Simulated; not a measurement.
# O4N4Nb4, LDA: a self-consistent calculation at fixed positions

Program: an electronic-structure code (development build), plane waves with its own PAW datasets. The cell is a slab in vacuum. It was generated, and needn't be a real material.

## Input

Lengths are in Å, energies in eV and positions fractional. Keys for the starting density, mixing and convergence are left out.

```yaml
crystal:
  lattice:
    - [5.266938, 0.0, 0.0]
    - [-0.839311, 4.894278, 0.0]
    - [0.0, 0.0, 15.337652]
  atoms:
    - { symbol: O, position: [0.317655, 0.054258, 0.314314] }
    - { symbol: O, position: [0.160585, 0.915903, 0.153107] }
    - { symbol: O, position: [0.638077, 0.9321, 0.098097] }
    - { symbol: O, position: [0.827597, 0.066159, 0.262031] }
    - { symbol: "N", position: [0.48138, 0.411166, 0.113805] }
    - { symbol: "N", position: [0.00829, 0.57848, 0.292369] }
    - { symbol: "N", position: [0.511585, 0.550607, 0.288466] }
    - { symbol: "N", position: [0.013553, 0.467562, 0.11449] }
    - { symbol: Nb, position: [0.202977, 0.261002, 0.216201] }
    - { symbol: Nb, position: [0.314275, 0.69703, 0.048586] }
    - { symbol: Nb, position: [0.797364, 0.704559, 0.188708] }
    - { symbol: Nb, position: [0.706086, 0.29123, 0.024998] }
kpoints:
  mp_grid: { grid: [4, 4, 1], shift: [0.0, 0.5, 0.0] }
magnetization:
  spin_polarized: false
scf:
  occupations: { method: fermi_dirac }
  lower_state_search: "off"
hamiltonian:
  pseudopotentials: { kind: paw }
  xc: lda
basis:
  ecutwfc: 420
```

## Result

- Free energy: -21478.1671 eV per cell, -1789.8473 eV per atom (its zero depends on the PAW datasets)
- Energy extrapolated to zero smearing: -21477.9763 eV per cell
- Valence electrons: 96
- k-points at the start of the run: 8
- Spin: not polarised

Electrons near each atom are the smooth valence density's integral over a sphere (radii in Å: O 0.95, N 1.02, Nb 1.40). The spheres may overlap, only waves up to 11 Å⁻¹ are summed, and the values aren't ionic charges.

| Atom | Electrons |
|---|---|
| O 1 | 5.34 |
| O 2 | 5.73 |
| O 3 | 5.70 |
| O 4 | 5.47 |
| N 5 | 4.97 |
| N 6 | 4.38 |
| N 7 | 4.35 |
| N 8 | 4.94 |
| Nb 9 | 11.67 |
| Nb 10 | 11.50 |
| Nb 11 | 11.68 |
| Nb 12 | 11.42 |

Long-wave Fourier components of the smooth valence density, as its integral over the cell times exp(-iG·r), in electrons:

| h k l | d, Å | Re | Im |
|---|---|---|---|
| 0 0 1 | 15.338 | 41.9 | -65.5 |
| 0 0 2 | 7.669 | -15.0 | -33.3 |
| 1 0 0 | 5.191 | -1.18 | -1.02 |
| 0 0 3 | 5.113 | 0.64 | -1.35 |
| 1 0 1 | 4.917 | -8.50 | -0.86 |
| 1 0 -1 | 4.917 | -2.07 | 8.49 |
| 0 1 0 | 4.894 | -5.35 | 0.59 |
| 0 1 1 | 4.663 | -5.10 | 2.83 |
| 0 1 -1 | 4.663 | -7.57 | 0.91 |
| 1 0 2 | 4.299 | -10.7 | 3.81 |
| 1 0 -2 | 4.299 | -14.5 | 5.02 |
| 0 1 2 | 4.126 | 0.82 | 4.36 |
| 0 1 -2 | 4.126 | -10.6 | -3.37 |
| 1 -1 0 | 3.906 | 0.22 | -1.68 |

This state isn't known to be the ground state.
